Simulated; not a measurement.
# IClO2In2, r2SCAN: a self-consistent calculation at fixed positions

Program: an electronic-structure code (development build), plane waves with its own PAW datasets. The cell is a crystal's, with a point defect. It was generated, and needn't be a real material.

## Input

Lengths are in Å, energies in eV and positions fractional. Keys for the starting density, mixing and convergence are left out.

```yaml
crystal:
  lattice:
    - [4.058246, -0.018756, 0.097367]
    - [-0.018756, 4.295849, -0.030789]
    - [0.165036, -0.052188, 6.782138]
  atoms:
    - { symbol: I, position: [0.027325, 0.51866, 0.624605] }
    - { symbol: Cl, position: [0.495148, 0.973964, 0.372554] }
    - { symbol: O, position: [0.00208, 0.00422, 0.006317] }
    - { symbol: O, position: [0.493418, 0.524581, 0.012472] }
    - { symbol: In, position: [0.99017, 0.494769, 0.194374] }
    - { symbol: In, position: [0.490308, 0.977297, 0.830194] }
kpoints:
  mp_grid: { grid: [5, 4, 3], shift: [0.0, 0.5, 0.0] }
magnetization:
  spin_polarized: false
scf:
  occupations: { method: fermi_dirac, width: 0.0709 }
  lower_state_search: "off"
hamiltonian:
  pseudopotentials: { kind: paw }
  xc: r2scan
total_charge: -1
basis:
  ecutwfc: 500
```

## Result

- Free energy: -20963.6498 eV per cell, -3493.9416 eV per atom (its zero depends on the PAW datasets)
- Energy extrapolated to zero smearing: -20963.6316 eV per cell
- Valence electrons: 63
- k-points at the start of the run: 30
- Spin: not polarised

Electrons near each atom are the smooth valence density's integral over a sphere (radii in Å: I 1.40, Cl 1.28, O 0.95, In 1.40). The spheres may overlap, only waves up to 11 Å⁻¹ are summed, and the values aren't ionic charges.

| Atom | Electrons |
|---|---|
| I 1 | 15.22 |
| Cl 2 | 6.29 |
| O 3 | 5.58 |
| O 4 | 5.58 |
| In 5 | 11.18 |
| In 6 | 11.30 |

Long-wave Fourier components of the smooth valence density, as its integral over the cell times exp(-iG·r), in electrons:

| h k l | d, Å | Re | Im |
|---|---|---|---|
| 0 0 1 | 6.776 | 5.85 | 4.85 |
| 0 1 0 | 4.295 | -7.72 | 4.04 |
| 1 0 0 | 4.055 | 7.36 | -2.54 |
| 0 1 -1 | 3.652 | 8.17 | -4.83 |
| 0 1 1 | 3.604 | 4.70 | 4.10 |
| 1 0 1 | 3.556 | -4.00 | -2.98 |
| 1 0 -1 | 3.408 | -8.23 | 5.17 |
| 0 0 2 | 3.388 | -1.17 | -6.54 |
| 1 -1 0 | 2.961 | -19.3 | 2.34 |
| 1 1 0 | 2.936 | -18.5 | -0.70 |
| 1 -1 1 | 2.759 | 10.9 | -3.96 |
| 1 1 1 | 2.719 | 9.53 | -7.05 |
| 0 1 -2 | 2.679 | 1.77 | -22.2 |
| 1 1 -1 | 2.670 | 12.7 | 1.04 |

This state isn't known to be the ground state.
